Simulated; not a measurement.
# Sn4Pd4, HSE06: a self-consistent calculation at fixed positions

Program: an electronic-structure code (development build), plane waves with its own PAW datasets. The cell matches entry 1538805 of the Crystallography Open Database, at 1.036 times its volume per atom.

## Input

Lengths are in Å, energies in eV and positions fractional. Keys for the starting density, mixing and convergence are left out.

```yaml
crystal:
  lattice:
    - [6.38450531, 0.0, 0.0]
    - [0.0, 3.90557694, 0.0]
    - [0.0, 0.0, 6.19226188]
  atoms:
    - { symbol: Sn, position: [0.59, 0.25, 0.182] }
    - { symbol: Sn, position: [0.91, 0.25, 0.682] }
    - { symbol: Sn, position: [0.09, 0.75, 0.318] }
    - { symbol: Sn, position: [0.41, 0.75, 0.818] }
    - { symbol: Pd, position: [0.182, 0.25, 0.007] }
    - { symbol: Pd, position: [0.318, 0.25, 0.507] }
    - { symbol: Pd, position: [0.682, 0.75, 0.493] }
    - { symbol: Pd, position: [0.818, 0.75, 0.993] }
kpoints:
  mp_grid: { grid: [2, 3, 2], shift: [0, 0, 0] }
magnetization:
  spin_polarized: false
scf:
  occupations: { method: fermi_dirac, width: 0.031 }
hamiltonian:
  pseudopotentials: { kind: paw }
  xc: hse06
basis:
  ecutwfc: 420
```

## Result

The hybrid ran on the mesh above. Its free energy and density were then corrected to a 3×5×3 mesh, by adding the change that a PBE run showed between the two meshes.

- Free energy: -52019.8400 eV per cell, -6502.4800 eV per atom (its zero depends on the PAW datasets)
- Valence electrons: 128
- k-points at the start of the run: 8
- Spin: not polarised

Electrons near each atom are the smooth valence density's integral over a sphere (radii in Å: Sn 1.40, Pd 1.40). The spheres may overlap, only waves up to 11 Å⁻¹ are summed, and the values aren't ionic charges.

| Atom | Electrons |
|---|---|
| Sn 1 | 12.28 |
| Sn 2 | 12.28 |
| Sn 3 | 12.28 |
| Sn 4 | 12.28 |
| Pd 5 | 17.43 |
| Pd 6 | 17.43 |
| Pd 7 | 17.43 |
| Pd 8 | 17.43 |

Long-wave Fourier components of the smooth valence density, as its integral over the cell times exp(-iG·r), in electrons:

| h k l | d, Å | Re | Im |
|---|---|---|---|
| 1 0 1 | 4.445 | 9.47 | 0.00 |
| 1 0 -1 | 4.445 | 9.47 | 0.00 |
| 1 1 0 | 3.332 | -27.0 | 0.00 |
| 1 -1 0 | 3.332 | 27.0 | 0.00 |
| 2 0 0 | 3.192 | -17.7 | 0.00 |
| 0 0 2 | 3.096 | 25.8 | 0.00 |
| 1 1 1 | 2.934 | 23.6 | 0.00 |
| 1 1 -1 | 2.934 | -23.6 | 0.00 |
| 1 -1 1 | 2.934 | -23.6 | 0.00 |
| 1 -1 -1 | 2.934 | 23.6 | 0.00 |
| 2 0 1 | 2.837 | -26.9 | 0.00 |
| 2 0 -1 | 2.837 | 26.9 | 0.00 |
| 1 0 2 | 2.786 | 8.86 | 0.00 |
| 1 0 -2 | 2.786 | -8.86 | 0.00 |

This state isn't known to be the ground state.
